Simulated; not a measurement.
# N2Nb2Cr2, r2SCAN +U with spin-orbit coupling: a self-consistent calculation at fixed positions

Program: an electronic-structure code (development build), plane waves with its own PAW datasets. The cell matches entry 1528599 of the Crystallography Open Database, at 1.027 times its volume per atom.

## Input

Lengths are in Å, energies in eV and positions fractional. Keys for the starting density, mixing and convergence are left out.

```yaml
crystal:
  lattice:
    - [3.063822, 0.0, 0.0]
    - [0.0, 3.063822, 0.0]
    - [0.0, 0.0, 7.456275]
  atoms:
    - { symbol: "N", position: [0.0, 0.5, 0.35] }
    - { symbol: "N", position: [0.5, 0.0, 0.65] }
    - { symbol: Nb, position: [0.0, 0.5, 0.669], spin: 1, spin_axis: [-0.13413, -0.88231, -0.45116] }
    - { symbol: Nb, position: [0.5, 0.0, 0.331], spin: 1, spin_axis: [-0.13413, -0.88231, -0.45116] }
    - { symbol: Cr, position: [0.0, 0.5, 0.088], spin: 3, spin_axis: [-0.13413, -0.88231, -0.45116] }
    - { symbol: Cr, position: [0.5, 0.0, 0.912], spin: 3, spin_axis: [-0.13413, -0.88231, -0.45116] }
kpoints:
  mp_grid: { grid: [6, 6, 3], shift: [0.5, 0.5, 0.5] }
magnetization:
  noncollinear: true
  spin_orbit: true
scf:
  occupations: { method: fermi_dirac }
hamiltonian:
  pseudopotentials: { kind: paw_fr }
  xc: r2scan
  hubbard:
    projectors: all-electron-ortho-atomic
    sites:
      - { species: Cr, l: d, u: 7.32, j: 0.9 }
      - { species: Nb, l: d, u: 4.35, j: 0.72 }
basis:
  ecutwfc: 500
```

## Result

- Free energy: -16639.2221 eV per cell, -2773.2037 eV per atom (its zero depends on the PAW datasets)
- Energy extrapolated to zero smearing: -16639.1819 eV per cell
- Valence electrons: 64
- k-points at the start of the run: 108 (the crystal's symmetry wasn't imposed)
- Spin: spinor wavefunctions
- Total spin moment of the cell: about (0.0, 0.0, 0.0) μB

Electrons near each atom are the smooth valence density's integral over a sphere (radii in Å: N 1.02, Nb 1.40, Cr 1.40). The spheres may overlap, only waves up to 11 Å⁻¹ are summed, and the values aren't ionic charges. The spin moments are the program's own, under a smooth weight round each atom that overlaps its neighbours', so an atom can show some of a neighbour's spin and they needn't add up to the total.

| Atom | Electrons | Spin moment (x, y, z), μB |
|---|---|---|
| N 1 | 5.19 | -0.01, -0.06, -0.03 |
| N 2 | 5.19 | 0.01, 0.06, 0.03 |
| Nb 3 | 11.66 | -0.13, -0.86, -0.44 |
| Nb 4 | 11.66 | 0.13, 0.86, 0.44 |
| Cr 5 | 13.86 | -0.45, -2.99, -1.53 |
| Cr 6 | 13.86 | 0.45, 2.99, 1.53 |

Eigenvalues of the Hubbard occupation matrices (spin and orbital together):

- Nb 3 4d: 0.15 0.15 0.26 0.28 0.31 0.32 0.32 0.32 0.88 0.89
- Nb 4 4d: 0.15 0.15 0.26 0.28 0.31 0.32 0.32 0.32 0.88 0.89
- Cr 5 3d: 0.04 0.07 0.07 0.09 0.11 0.81 0.93 0.96 0.97 0.97
- Cr 6 3d: 0.04 0.07 0.07 0.09 0.11 0.81 0.93 0.96 0.97 0.97

Long-wave Fourier components of the smooth valence density, as its integral over the cell times exp(-iG·r), in electrons:

| h k l | d, Å | Re | Im |
|---|---|---|---|
| 0 0 1 | 7.456 | 5.41 | 0.00 |
| 0 0 2 | 3.728 | -1.54 | 0.00 |
| 0 1 1 | 2.834 | 0.00 | 3.76 |
| 0 1 -1 | 2.834 | 0.00 | -3.76 |
| 1 0 1 | 2.834 | 0.00 | -3.76 |
| 1 0 -1 | 2.834 | 0.00 | 3.76 |
| 0 0 3 | 2.485 | 14.6 | 0.00 |
| 0 1 2 | 2.367 | 0.00 | 17.4 |
| 0 1 -2 | 2.367 | 0.00 | -17.4 |
| 1 0 2 | 2.367 | 0.00 | -17.4 |
| 1 0 -2 | 2.367 | 0.00 | 17.4 |
| 1 1 0 | 2.166 | -28.1 | 0.00 |
| 1 -1 0 | 2.166 | -28.1 | 0.00 |
| 1 1 1 | 2.080 | -5.25 | 0.00 |

This state isn't known to be the ground state.
